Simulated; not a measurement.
# Ce4C8, PBE: a self-consistent calculation at fixed positions

Program: an electronic-structure code (development build), plane waves with its own PAW datasets. The cell is disordered. It was generated, and needn't be a real material.

## Input

Lengths are in Å, energies in eV and positions fractional. Keys for the starting density, mixing and convergence are left out.

```yaml
crystal:
  lattice:
    - [5.908043, 0.283133, -1.294351]
    - [-0.454018, 6.752167, -0.089948]
    - [-1.303416, -0.375797, 5.73686]
  atoms:
    - { symbol: Ce, position: [0.257081, 0.89193, 0.614316] }
    - { symbol: Ce, position: [0.616645, 0.630253, 0.12428] }
    - { symbol: Ce, position: [0.715019, 0.259962, 0.752511] }
    - { symbol: Ce, position: [0.116695, 0.383658, 0.518224] }
    - { symbol: C, position: [0.403316, 0.245016, 0.966634] }
    - { symbol: C, position: [0.586351, 0.64509, 0.57029] }
    - { symbol: C, position: [0.970167, 0.940503, 0.858714] }
    - { symbol: C, position: [0.100158, 0.692623, 0.899452] }
    - { symbol: C, position: [0.918886, 0.028403, 0.191166] }
    - { symbol: C, position: [0.260507, 0.068312, 0.108085] }
    - { symbol: C, position: [0.216416, 0.576701, 0.199954] }
    - { symbol: C, position: [0.525203, 0.947174, 0.358294] }
kpoints:
  mp_grid: { grid: [4, 3, 4], shift: [0.5, 0.5, 0.0] }
magnetization:
  spin_polarized: false
scf:
  occupations: { method: fermi_dirac }
  lower_state_search: "off"
hamiltonian:
  pseudopotentials: { kind: paw }
  xc: pbe
basis:
  ecutwfc: 420
```

## Result

- Free energy: -28290.2663 eV per cell, -2357.5222 eV per atom (its zero depends on the PAW datasets)
- Energy extrapolated to zero smearing: -28289.8677 eV per cell
- Valence electrons: 80
- k-points at the start of the run: 24
- Spin: not polarised

Electrons near each atom are the smooth valence density's integral over a sphere (radii in Å: Ce 1.40, C 1.06). The spheres may overlap, only waves up to 11 Å⁻¹ are summed, and the values aren't ionic charges.

| Atom | Electrons |
|---|---|
| Ce 1 | 9.33 |
| Ce 2 | 9.29 |
| Ce 3 | 9.31 |
| Ce 4 | 9.35 |
| C 5 | 3.35 |
| C 6 | 3.22 |
| C 7 | 3.40 |
| C 8 | 3.41 |
| C 9 | 3.22 |
| C 10 | 3.34 |
| C 11 | 3.34 |
| C 12 | 3.30 |

Long-wave Fourier components of the smooth valence density, as its integral over the cell times exp(-iG·r), in electrons:

| h k l | d, Å | Re | Im |
|---|---|---|---|
| 0 1 0 | 6.748 | 0.15 | 1.70 |
| 1 0 0 | 5.470 | -1.91 | -6.27 |
| 0 0 1 | 5.316 | -0.89 | 4.70 |
| 1 0 -1 | 5.042 | -1.93 | 3.23 |
| 1 -1 0 | 4.350 | -1.48 | -0.22 |
| 0 1 -1 | 4.339 | -5.57 | -1.44 |
| 1 1 0 | 4.155 | 5.37 | -6.48 |
| 1 1 -1 | 4.096 | 9.04 | -3.19 |
| 0 1 1 | 4.030 | 6.65 | 3.44 |
| 1 -1 -1 | 3.985 | 0.56 | 1.69 |
| 0 2 0 | 3.374 | 0.40 | -0.12 |
| 1 0 1 | 3.190 | -1.80 | 6.72 |
| 2 0 -1 | 3.013 | 1.21 | 9.25 |
| 1 -1 1 | 2.968 | 14.0 | -13.5 |

This state isn't known to be the ground state.
